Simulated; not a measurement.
# CdCl4, BLYP: a self-consistent calculation at fixed positions

Program: an electronic-structure code (development build), plane waves with its own PAW datasets. The system is an isolated atom, molecule or cluster in a periodic box.

## Input

Lengths are in Å, energies in eV and positions fractional. Keys for the starting density, mixing and convergence are left out.

```yaml
crystal:
  lattice:
    - [14.215812, 0.0, 0.0]
    - [0.0, 14.215812, 0.0]
    - [0.0, 0.0, 14.215812]
  atoms:
    - { symbol: Cd, position: [0.5, 0.5, 0.5] }
    - { symbol: Cl, position: [0.591182332, 0.591182332, 0.591182332] }
    - { symbol: Cl, position: [0.591182332, 0.408817668, 0.408817668] }
    - { symbol: Cl, position: [0.408817668, 0.591182332, 0.408817668] }
    - { symbol: Cl, position: [0.408817668, 0.408817668, 0.591182332] }
  symmetry: { detect: false, time_reversal: true }
kpoints:
  mp_grid: { grid: [1, 1, 1], shift: [0.0, 0.0, 0.0] }
magnetization:
  spin_polarized: false
scf:
  occupations: { method: gaussian, width: 0.0784 }
  lower_state_search: "off"
hamiltonian:
  pseudopotentials: { kind: paw }
  xc: blyp
basis:
  ecutwfc: 420
```

## Result

- Free energy: -12608.2566 eV per cell, -2521.6513 eV per atom (its zero depends on the PAW datasets)
- Energy extrapolated to zero smearing: -12608.1961 eV per cell
- Valence electrons: 48
- k-points at the start of the run: 1
- Spin: not polarised

Electrons near each atom are the smooth valence density's integral over a sphere (radii in Å: Cd 1.40, Cl 1.28). The spheres may overlap, only waves up to 11 Å⁻¹ are summed, and the values aren't ionic charges.

| Atom | Electrons |
|---|---|
| Cd 1 | 19.22 |
| Cl 2 | 6.12 |
| Cl 3 | 6.12 |
| Cl 4 | 6.12 |
| Cl 5 | 6.12 |

Long-wave Fourier components of the smooth valence density, as its integral over the cell times exp(-iG·r), in electrons:

| h k l | d, Å | Re | Im |
|---|---|---|---|
| 0 0 1 | 14.216 | -42.3 | 0.00 |
| 0 1 0 | 14.216 | -42.3 | 0.00 |
| 1 0 0 | 14.216 | -42.3 | 0.00 |
| 0 1 1 | 10.052 | 37.6 | 0.00 |
| 0 1 -1 | 10.052 | 37.6 | 0.00 |
| 1 0 1 | 10.052 | 37.6 | 0.00 |
| 1 0 -1 | 10.052 | 37.6 | 0.00 |
| 1 1 0 | 10.052 | 37.6 | 0.00 |
| 1 -1 0 | 10.052 | 37.6 | 0.00 |
| 1 1 1 | 8.207 | -33.7 | -4.05 |
| 1 1 -1 | 8.207 | -33.7 | 4.05 |
| 1 -1 1 | 8.207 | -33.7 | 4.05 |
| 1 -1 -1 | 8.207 | -33.7 | -4.05 |
| 0 0 2 | 7.108 | 28.4 | 0.00 |

This state isn't known to be the ground state.
